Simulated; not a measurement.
# H2Cl4O8, a composed functional: a self-consistent calculation at fixed positions

Program: an electronic-structure code (development build), plane waves with its own PAW datasets. The cell is a known structure type with other elements put in, at an estimated volume, with no exact symmetry. It was generated, and needn't be a real material.

## Input

Lengths are in Å, energies in eV and positions fractional. Keys for the starting density, mixing and convergence are left out.

```yaml
crystal:
  lattice:
    - [5.55480448, -0.00327377, 0.02211399]
    - [2.78089242, -5.90308096, -0.01515673]
    - [-0.02210997, -0.02458136, -5.50777674]
  atoms:
    - { symbol: H, position: [0.242673, 0.492286, 0.742408] }
    - { symbol: H, position: [0.763532, 0.482426, 0.256026] }
    - { symbol: Cl, position: [0.587491, 0.850699, 0.732022] }
    - { symbol: Cl, position: [0.90711, 0.153913, 0.745422] }
    - { symbol: Cl, position: [0.437173, 0.142666, 0.257884] }
    - { symbol: Cl, position: [0.079519, 0.836661, 0.242352] }
    - { symbol: O, position: [0.469893, 0.702664, 0.882158] }
    - { symbol: O, position: [0.008551, 0.303317, 0.882721] }
    - { symbol: O, position: [0.712775, 0.281973, 0.592845] }
    - { symbol: O, position: [0.785861, 0.702494, 0.600809] }
    - { symbol: O, position: [0.512499, 0.290226, 0.087737] }
    - { symbol: O, position: [0.976578, 0.697132, 0.092514] }
    - { symbol: O, position: [0.311342, 0.710188, 0.405994] }
    - { symbol: O, position: [0.192983, 0.282056, 0.391893] }
kpoints:
  mp_grid: { grid: [4, 3, 3], shift: [0.0, 0.0, 0.0] }
magnetization:
  spin_polarized: false
scf:
  occupations: { method: fermi_dirac, width: 0.0294 }
  lower_state_search: "off"
hamiltonian:
  pseudopotentials: { kind: paw }
  xc:
    exchange: { pbe: { weight: 1.0, kappa: 0.983, mu: 0.1155 } }
    correlation: lda
basis:
  ecutwfc: 420
```

## Result

- Free energy: -8834.7122 eV per cell, -631.0509 eV per atom (its zero depends on the PAW datasets)
- Energy extrapolated to zero smearing: -8834.6944 eV per cell
- Valence electrons: 78
- k-points at the start of the run: 19
- Spin: not polarised

Electrons near each atom are the smooth valence density's integral over a sphere (radii in Å: H 0.66, Cl 1.28, O 0.95). The spheres may overlap, only waves up to 11 Å⁻¹ are summed, and the values aren't ionic charges.

| Atom | Electrons |
|---|---|
| H 1 | 0.36 |
| H 2 | 0.36 |
| Cl 3 | 8.30 |
| Cl 4 | 8.59 |
| Cl 5 | 7.86 |
| Cl 6 | 7.85 |
| O 7 | 5.63 |
| O 8 | 5.74 |
| O 9 | 6.12 |
| O 10 | 6.11 |
| O 11 | 5.74 |
| O 12 | 5.75 |
| O 13 | 5.79 |
| O 14 | 5.82 |

Long-wave Fourier components of the smooth valence density, as its integral over the cell times exp(-iG·r), in electrons:

| h k l | d, Å | Re | Im |
|---|---|---|---|
| 0 1 0 | 5.901 | -0.77 | -0.05 |
| 0 0 1 | 5.508 | -1.20 | 1.20 |
| 1 1 0 | 5.028 | -0.34 | -0.50 |
| 1 0 0 | 5.024 | -0.40 | 1.36 |
| 0 1 1 | 4.044 | -1.39 | -0.66 |
| 0 1 -1 | 4.009 | -1.07 | 0.56 |
| 1 0 -1 | 3.732 | 16.9 | -0.74 |
| 1 1 -1 | 3.720 | -15.8 | 1.63 |
| 1 1 1 | 3.707 | 15.9 | 3.33 |
| 1 0 1 | 3.691 | -15.1 | -0.70 |
| 1 2 0 | 3.212 | 0.48 | 0.92 |
| 1 -1 0 | 3.209 | -1.96 | 0.98 |
| 0 2 0 | 2.951 | -32.4 | -1.46 |
| 1 -1 -1 | 2.787 | 16.9 | -1.72 |

This state isn't known to be the ground state.
